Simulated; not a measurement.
# Ba2Ti2O6, a composed functional +U: a self-consistent calculation at fixed positions

Program: an electronic-structure code (development build), plane waves with its own PAW datasets. The cell matches entry 9014179 of the Crystallography Open Database, at 0.994 times its volume per atom.

## Input

Lengths are in Å, energies in eV and positions fractional. Keys for the starting density, mixing and convergence are left out.

```yaml
crystal:
  lattice:
    - [4.00883862, 3.9980791, 0.0]
    - [3.98733955, -3.9980791, 0.0]
    - [0.01074954, 0.01071959, 3.99805914]
  atoms:
    - { symbol: Ba, position: [0.0, 0.0, 0.0] }
    - { symbol: Ba, position: [0.5, 0.5, 0.0] }
    - { symbol: Ti, position: [0.4864, 0.0, 0.4864], spin: 1.0 }
    - { symbol: Ti, position: [0.9864, 0.5, 0.4864], spin: 1.0 }
    - { symbol: O, position: [0.0093, 0.5, 0.0181] }
    - { symbol: O, position: [0.5093, 0.0, 0.0181] }
    - { symbol: O, position: [0.2637, 0.7544, 0.5093] }
    - { symbol: O, position: [0.7637, 0.2544, 0.5093] }
    - { symbol: O, position: [0.2637, 0.2456, 0.5093] }
    - { symbol: O, position: [0.7637, 0.7456, 0.5093] }
kpoints:
  mp_grid: { grid: [3, 3, 5], shift: [0.5, 0.0, 0.5] }
magnetization:
  spin_polarized: true
scf:
  occupations: { method: fermi_dirac }
  lower_state_search: "off"
hamiltonian:
  pseudopotentials: { kind: paw }
  xc:
    exchange: { pbe: { weight: 1.0, kappa: 0.515, mu: 0.2507 } }
    correlation: { pbe: 1.0 }
  hubbard:
    projectors: all-electron-ortho-atomic
    sites: [{ species: Ti, l: d, u: 5.19, j: 0.69 }]
basis:
  ecutwfc: 420
```

## Result

- Free energy: -20356.1516 eV per cell, -2035.6152 eV per atom (its zero depends on the PAW datasets)
- Energy extrapolated to zero smearing: -20356.1516 eV per cell
- Valence electrons: 80
- k-points at the start of the run: 16
- Spin: collinear, with every site's spin moment under 0.01 μB

Electrons near each atom are the smooth valence density's integral over a sphere (radii in Å: Ba 1.40, Ti 1.40, O 0.95). The spheres may overlap, only waves up to 11 Å⁻¹ are summed, and the values aren't ionic charges.

| Atom | Electrons |
|---|---|
| Ba 1 | 7.45 |
| Ba 2 | 7.45 |
| Ti 3 | 11.85 |
| Ti 4 | 11.85 |
| O 5 | 5.74 |
| O 6 | 5.74 |
| O 7 | 5.74 |
| O 8 | 5.74 |
| O 9 | 5.74 |
| O 10 | 5.74 |

Long-wave Fourier components of the smooth valence density, as its integral over the cell times exp(-iG·r), in electrons:

| h k l | d, Å | Re | Im |
|---|---|---|---|
| 1 1 0 | 3.998 | -16.9 | -1.47 |
| 1 -1 0 | 3.998 | -16.9 | -1.47 |
| 0 0 1 | 3.998 | -16.9 | -1.47 |
| 2 0 0 | 2.831 | 11.0 | 4.38 |
| 1 1 1 | 2.831 | 11.0 | 4.38 |
| 1 -1 1 | 2.831 | 11.0 | 4.38 |
| 0 2 0 | 2.823 | 10.9 | 0.00 |
| 1 1 -1 | 2.823 | 10.9 | 0.00 |
| 1 -1 -1 | 2.823 | 10.9 | 0.00 |
| 2 0 1 | 2.314 | 14.0 | -8.00 |
| 2 0 -1 | 2.306 | 14.1 | -2.68 |
| 0 2 1 | 2.306 | 14.1 | -2.68 |
| 0 2 -1 | 2.306 | 14.1 | 2.68 |
| 2 2 0 | 1.999 | 29.3 | -1.24 |

This state isn't known to be the ground state.
